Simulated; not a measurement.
# SrSn2HGaScPt2, r2SCAN: a self-consistent calculation at fixed positions

Program: an electronic-structure code (development build), plane waves with its own PAW datasets. The cell is a stack of two films. It was generated, and needn't be a real material.

## Input

Lengths are in Å, energies in eV and positions fractional. Keys for the starting density, mixing and convergence are left out.

```yaml
crystal:
  lattice:
    - [4.531645, 0.084872, -0.02255]
    - [2.19232, -4.11422, 0.001578]
    - [-0.048455, -0.031892, 10.189694]
  atoms:
    - { symbol: Sr, position: [0.096734, 0.180792, 0.118157] }
    - { symbol: Sn, position: [0.737217, 0.858571, 0.352567] }
    - { symbol: H, position: [0.39874, 0.545535, 0.094986] }
    - { symbol: Ga, position: [0.383541, 0.55344, 0.435832] }
    - { symbol: Sc, position: [0.328782, 0.143314, 0.702335] }
    - { symbol: Sn, position: [0.98759, 0.860752, 0.892379] }
    - { symbol: Pt, position: [0.970716, 0.861195, 0.612616] }
    - { symbol: Pt, position: [0.612502, 0.544827, 0.808727] }
kpoints:
  mp_grid: { grid: [5, 4, 2], shift: [0.0, 0.5, 0.0] }
magnetization:
  spin_polarized: false
scf:
  occupations: { method: fermi_dirac }
  lower_state_search: "off"
hamiltonian:
  pseudopotentials: { kind: paw }
  xc: r2scan
basis:
  ecutwfc: 500
```

## Result

- Free energy: -46655.9072 eV per cell, -5831.9884 eV per atom (its zero depends on the PAW datasets)
- Energy extrapolated to zero smearing: -46655.8443 eV per cell
- Valence electrons: 99
- k-points at the start of the run: 20
- Spin: not polarised

Electrons near each atom are the smooth valence density's integral over a sphere (radii in Å: Sr 1.40, Sn 1.40, H 0.66, Ga 1.40, Sc 1.40, Pt 1.40). The spheres may overlap, only waves up to 11 Å⁻¹ are summed, and the values aren't ionic charges.

| Atom | Electrons |
|---|---|
| Sr 1 | 8.01 |
| Sn 2 | 12.25 |
| H 3 | 0.59 |
| Ga 4 | 11.91 |
| Sc 5 | 9.45 |
| Sn 6 | 12.32 |
| Pt 7 | 16.99 |
| Pt 8 | 16.95 |

Long-wave Fourier components of the smooth valence density, as its integral over the cell times exp(-iG·r), in electrons:

| h k l | d, Å | Re | Im |
|---|---|---|---|
| 0 0 1 | 10.189 | -11.5 | 23.1 |
| 0 0 2 | 5.095 | -7.92 | 12.3 |
| 0 1 0 | 4.154 | 5.37 | 22.1 |
| 1 0 0 | 4.039 | 5.11 | 4.43 |
| 1 1 0 | 3.917 | 13.4 | 11.2 |
| 0 1 1 | 3.855 | -6.34 | -10.4 |
| 0 1 -1 | 3.839 | 3.95 | -9.86 |
| 1 0 -1 | 3.769 | 6.75 | -1.25 |
| 1 0 1 | 3.740 | 4.38 | 3.84 |
| 1 1 -1 | 3.663 | -1.08 | -26.6 |
| 1 1 1 | 3.650 | 1.81 | -6.33 |
| 0 0 3 | 3.396 | -1.33 | -8.54 |
| 0 1 2 | 3.229 | -16.3 | -9.65 |
| 0 1 -2 | 3.210 | 15.1 | 18.9 |

This state isn't known to be the ground state.
